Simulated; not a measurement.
# H3IS, PBE: a self-consistent calculation at fixed positions

Program: an electronic-structure code (development build), plane waves with its own PAW datasets. The cell is a known structure type with other elements put in, at an estimated volume. It was generated, and needn't be a real material.

## Input

Lengths are in Å, energies in eV and positions fractional. Keys for the starting density, mixing and convergence are left out.

```yaml
crystal:
  lattice:
    - [4.270975, 0.0, 0.0]
    - [0.0, 4.270975, 0.0]
    - [0.0, 0.0, 4.270975]
  atoms:
    - { symbol: H, position: [0.515, 0.399, 0.016] }
    - { symbol: H, position: [0.016, 0.515, 0.399] }
    - { symbol: H, position: [0.399, 0.016, 0.515] }
    - { symbol: I, position: [0.0, 0.0, 0.0] }
    - { symbol: S, position: [0.536, 0.536, 0.536] }
kpoints:
  mp_grid: { grid: [4, 4, 4], shift: [0.0, 0.0, 0.0] }
magnetization:
  spin_polarized: false
scf:
  occupations: { method: gaussian, width: 0.0128 }
  lower_state_search: "off"
hamiltonian:
  pseudopotentials: { kind: paw }
  xc: pbe
basis:
  ecutwfc: 420
```

## Result

- Free energy: -8457.6392 eV per cell, -1691.5278 eV per atom (its zero depends on the PAW datasets)
- Energy extrapolated to zero smearing: -8457.6389 eV per cell
- Valence electrons: 26
- k-points at the start of the run: 14
- Spin: not polarised

Electrons near each atom are the smooth valence density's integral over a sphere (radii in Å: H 0.66, I 1.40, S 1.32). The spheres may overlap, only waves up to 11 Å⁻¹ are summed, and the values aren't ionic charges.

| Atom | Electrons |
|---|---|
| H 1 | 0.42 |
| H 2 | 0.42 |
| H 3 | 0.42 |
| I 4 | 14.95 |
| S 5 | 4.88 |

Long-wave Fourier components of the smooth valence density, as its integral over the cell times exp(-iG·r), in electrons:

| h k l | d, Å | Re | Im |
|---|---|---|---|
| 0 0 1 | 4.271 | 8.44 | 0.43 |
| 0 1 0 | 4.271 | 8.44 | 0.43 |
| 1 0 0 | 4.271 | 8.44 | 0.43 |
| 0 1 1 | 3.020 | 11.8 | -1.00 |
| 0 1 -1 | 3.020 | 12.1 | -0.76 |
| 1 0 1 | 3.020 | 11.8 | -1.00 |
| 1 0 -1 | 3.020 | 12.1 | 0.76 |
| 1 1 0 | 3.020 | 11.8 | -1.00 |
| 1 -1 0 | 3.020 | 12.1 | -0.76 |
| 1 1 1 | 2.466 | 8.23 | 1.59 |
| 1 1 -1 | 2.466 | 7.72 | 0.57 |
| 1 -1 1 | 2.466 | 7.72 | 0.57 |
| 1 -1 -1 | 2.466 | 7.72 | -0.57 |
| 0 0 2 | 2.135 | 8.73 | -0.22 |

This state isn't known to be the ground state.
